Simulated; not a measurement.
# Cs4O8Na2Ge2, a composed functional: a self-consistent calculation at fixed positions

Program: an electronic-structure code (development build), plane waves with its own PAW datasets. The cell is a known structure type with other elements put in, at an estimated volume. It was generated, and needn't be a real material.

## Input

Lengths are in Å, energies in eV and positions fractional. Keys for the starting density, mixing and convergence are left out.

```yaml
crystal:
  lattice:
    - [8.175358, 0.0, 0.0]
    - [0.0, 6.082861, 0.0]
    - [-0.20672, 0.0, 5.979501]
  atoms:
    - { symbol: Cs, position: [0.504, 0.75, 0.2973] }
    - { symbol: Cs, position: [0.496, 0.25, 0.7027] }
    - { symbol: O, position: [0.1692, 0.75, 0.0401] }
    - { symbol: O, position: [0.8308, 0.25, 0.9599] }
    - { symbol: Cs, position: [0.1905, 0.25, 0.1673] }
    - { symbol: Cs, position: [0.8095, 0.75, 0.8327] }
    - { symbol: Na, position: [0.0186, 0.75, 0.3542] }
    - { symbol: Na, position: [0.9814, 0.25, 0.6458] }
    - { symbol: O, position: [0.1693, 0.53, 0.6414] }
    - { symbol: O, position: [0.8307, 0.03, 0.3586] }
    - { symbol: O, position: [0.8307, 0.47, 0.3586] }
    - { symbol: O, position: [0.1693, 0.97, 0.6414] }
    - { symbol: O, position: [0.4426, 0.75, 0.7969] }
    - { symbol: O, position: [0.5574, 0.25, 0.2031] }
    - { symbol: Ge, position: [0.2398, 0.75, 0.7843] }
    - { symbol: Ge, position: [0.7602, 0.25, 0.2157] }
kpoints:
  mp_grid: { grid: [3, 3, 3], shift: [0.0, 0.5, 0.0] }
magnetization:
  spin_polarized: false
scf:
  occupations: { method: fermi_dirac }
  lower_state_search: "off"
hamiltonian:
  pseudopotentials: { kind: paw }
  xc: { exchange: { pbe: 0.81, rpbe: 0.19 }, correlation: lda }
basis:
  ecutwfc: 420
```

## Result

- Free energy: -39212.0645 eV per cell, -2450.7540 eV per atom (its zero depends on the PAW datasets)
- Energy extrapolated to zero smearing: -39211.8069 eV per cell
- Valence electrons: 130
- k-points at the start of the run: 10
- Spin: not polarised

Electrons near each atom are the smooth valence density's integral over a sphere (radii in Å: Cs 1.40, O 0.95, Na 1.40, Ge 1.40). The spheres may overlap, only waves up to 11 Å⁻¹ are summed, and the values aren't ionic charges.

| Atom | Electrons |
|---|---|
| Cs 1 | 6.76 |
| Cs 2 | 6.76 |
| O 3 | 5.79 |
| O 4 | 5.79 |
| Cs 5 | 6.74 |
| Cs 6 | 6.74 |
| Na 7 | 8.45 |
| Na 8 | 8.45 |
| O 9 | 5.76 |
| O 10 | 5.76 |
| O 11 | 5.76 |
| O 12 | 5.76 |
| O 13 | 5.78 |
| O 14 | 5.78 |
| Ge 15 | 16.32 |
| Ge 16 | 16.32 |

Long-wave Fourier components of the smooth valence density, as its integral over the cell times exp(-iG·r), in electrons:

| h k l | d, Å | Re | Im |
|---|---|---|---|
| 1 0 0 | 8.171 | 15.1 | 0.00 |
| 0 0 1 | 5.979 | -2.00 | 0.00 |
| 1 0 -1 | 4.907 | -37.0 | 0.00 |
| 1 1 0 | 4.879 | 31.4 | 0.00 |
| 1 -1 0 | 4.879 | -31.4 | 0.00 |
| 1 0 1 | 4.748 | 20.3 | 0.00 |
| 0 1 1 | 4.264 | -19.5 | 0.00 |
| 0 1 -1 | 4.264 | 19.5 | 0.00 |
| 2 0 0 | 4.085 | -13.4 | 0.00 |
| 1 1 -1 | 3.819 | -0.74 | 0.00 |
| 1 -1 -1 | 3.819 | 0.74 | 0.00 |
| 1 1 1 | 3.743 | 15.4 | 0.00 |
| 1 -1 1 | 3.743 | -15.4 | 0.00 |
| 2 0 -1 | 3.429 | -13.7 | 0.00 |

This state isn't known to be the ground state.
